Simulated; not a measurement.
# EuBi2Mg2, LDA: a self-consistent calculation at fixed positions

Program: an electronic-structure code (development build), plane waves with its own PAW datasets. The cell matches entry 4326719 of the Crystallography Open Database, at 1.011 times its volume per atom.

## Input

Lengths are in Å, energies in eV and positions fractional. Keys for the starting density, mixing and convergence are left out.

```yaml
crystal:
  lattice:
    - [4.789645, 0.0, 0.0]
    - [-2.394823, 4.147957, 0.0]
    - [0.0, 0.0, 7.866136]
  atoms:
    - { symbol: Eu, position: [0.0, 0.0, 0.0] }
    - { symbol: Bi, position: [0.6667, 0.3333, 0.24992] }
    - { symbol: Bi, position: [0.3333, 0.6667, 0.75008] }
    - { symbol: Mg, position: [0.6667, 0.3333, 0.6276] }
    - { symbol: Mg, position: [0.3333, 0.6667, 0.3724] }
kpoints:
  mp_grid: { grid: [4, 4, 3], shift: [0.0, 0.0, 0.5] }
magnetization:
  spin_polarized: false
scf:
  occupations: { method: fermi_dirac, width: 0.0153 }
  lower_state_search: "off"
hamiltonian:
  pseudopotentials: { kind: paw }
  xc: lda
basis:
  ecutwfc: 420
```

## Result

- Free energy: -36536.1813 eV per cell, -7307.2363 eV per atom (its zero depends on the PAW datasets)
- Energy extrapolated to zero smearing: -36536.1309 eV per cell
- Valence electrons: 67
- k-points at the start of the run: 17
- Spin: not polarised

Electrons near each atom are the smooth valence density's integral over a sphere (radii in Å: Eu 1.40, Bi 1.40, Mg 1.40). The spheres may overlap, only waves up to 11 Å⁻¹ are summed, and the values aren't ionic charges.

| Atom | Electrons |
|---|---|
| Eu 1 | 14.69 |
| Bi 2 | 13.04 |
| Bi 3 | 13.04 |
| Mg 4 | 8.86 |
| Mg 5 | 8.86 |

Long-wave Fourier components of the smooth valence density, as its integral over the cell times exp(-iG·r), in electrons:

| h k l | d, Å | Re | Im |
|---|---|---|---|
| 0 0 1 | 7.866 | 2.39 | 0.00 |
| 1 0 0 | 4.148 | -6.40 | 0.00 |
| 0 1 0 | 4.148 | -6.40 | 0.00 |
| 1 -1 0 | 4.148 | -6.42 | 0.00 |
| 0 0 2 | 3.933 | -9.08 | 0.00 |
| 1 0 1 | 3.669 | 23.7 | 0.00 |
| 1 0 -1 | 3.669 | 9.42 | 0.00 |
| 0 1 1 | 3.669 | 9.42 | 0.00 |
| 0 1 -1 | 3.669 | 23.7 | 0.00 |
| 1 -1 1 | 3.669 | 9.43 | 0.00 |
| 1 -1 -1 | 3.669 | 23.7 | 0.00 |
| 1 0 2 | 2.854 | 28.9 | 0.00 |
| 1 0 -2 | 2.854 | 5.00 | 0.00 |
| 0 1 2 | 2.854 | 5.00 | 0.00 |

This state isn't known to be the ground state.
